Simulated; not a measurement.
# Ni2F6, LDA +U: a self-consistent calculation at fixed positions

Program: an electronic-structure code (development build), plane waves with its own PAW datasets. The cell is a known structure type with other elements put in, at an estimated volume. It was generated, and needn't be a real material.

## Input

Lengths are in Å, energies in eV and positions fractional. Keys for the starting density, mixing and convergence are left out.

```yaml
crystal:
  lattice:
    - [2.30224501, 3.98760147, 0.0]
    - [-2.30224501, 3.98760147, 0.0]
    - [-2.30224501, 1.32919719, 4.37783242]
  atoms:
    - { symbol: Ni, position: [0.0, 0.0, 0.0] }
    - { symbol: Ni, position: [0.5, 0.0, 0.5] }
    - { symbol: F, position: [0.0941, 0.1559, 0.25] }
    - { symbol: F, position: [0.75, 0.8441, 0.25] }
    - { symbol: F, position: [0.4059, 0.5, 0.25] }
    - { symbol: F, position: [0.9059, 0.8441, 0.75] }
    - { symbol: F, position: [0.25, 0.1559, 0.75] }
    - { symbol: F, position: [0.5941, 0.5, 0.75] }
kpoints:
  mp_grid: { grid: [5, 5, 4], shift: [0.0, 0.0, 0.5] }
magnetization:
  spin_polarized: true
scf:
  occupations: { method: fermi_dirac }
hamiltonian:
  pseudopotentials: { kind: paw }
  xc: lda
  hubbard:
    projectors: all-electron-ortho-atomic
    sites: [{ species: Ni, l: d, u: 3.07, j: 0.57 }]
    double_counting: amf
basis:
  ecutwfc: 420
```

## Result

- Free energy: -16306.6248 eV per cell, -2038.3281 eV per atom (its zero depends on the PAW datasets)
- Energy extrapolated to zero smearing: -16306.5988 eV per cell
- Valence electrons: 78
- k-points at the start of the run: 30
- Spin: collinear
- Total spin moment of the cell: about 2.0 μB

Electrons near each atom are the smooth valence density's integral over a sphere (radii in Å: Ni 1.38, F 0.96). The spheres may overlap, only waves up to 11 Å⁻¹ are summed, and the values aren't ionic charges. The spin moments are the program's own, from other spheres that don't overlap.

| Atom | Electrons | Spin moment, μB |
|---|---|---|
| Ni 1 | 18.60 | 0.87 |
| Ni 2 | 18.60 | 0.87 |
| F 3 | 6.68 | 0.03 |
| F 4 | 6.68 | 0.03 |
| F 5 | 6.68 | 0.03 |
| F 6 | 6.68 | 0.03 |
| F 7 | 6.68 | 0.03 |
| F 8 | 6.68 | 0.03 |

Long-wave Fourier components of the smooth valence density, as its integral over the cell times exp(-iG·r), in electrons:

| h k l | d, Å | Re | Im |
|---|---|---|---|
| 0 1 0 | 3.408 | 29.2 | 0.00 |
| 1 0 -1 | 3.408 | 29.2 | 0.00 |
| 1 1 1 | 3.408 | 29.2 | 0.00 |
| 1 1 -1 | 2.535 | 23.2 | 0.00 |
| 0 1 2 | 2.535 | 23.2 | 0.00 |
| 1 0 1 | 2.535 | 23.2 | 0.00 |
| 1 2 1 | 2.302 | 9.56 | 0.00 |
| 1 -1 -1 | 2.302 | 9.56 | 0.00 |
| 2 1 0 | 2.302 | 9.56 | 0.00 |
| 0 0 2 | 2.189 | -3.62 | 0.00 |
| 1 2 0 | 2.038 | -20.8 | 0.00 |
| 1 2 2 | 2.038 | 20.8 | 0.00 |
| 1 -1 0 | 2.038 | 20.8 | 0.00 |
| 1 -1 -2 | 2.038 | -20.8 | 0.00 |

This state isn't known to be the ground state.
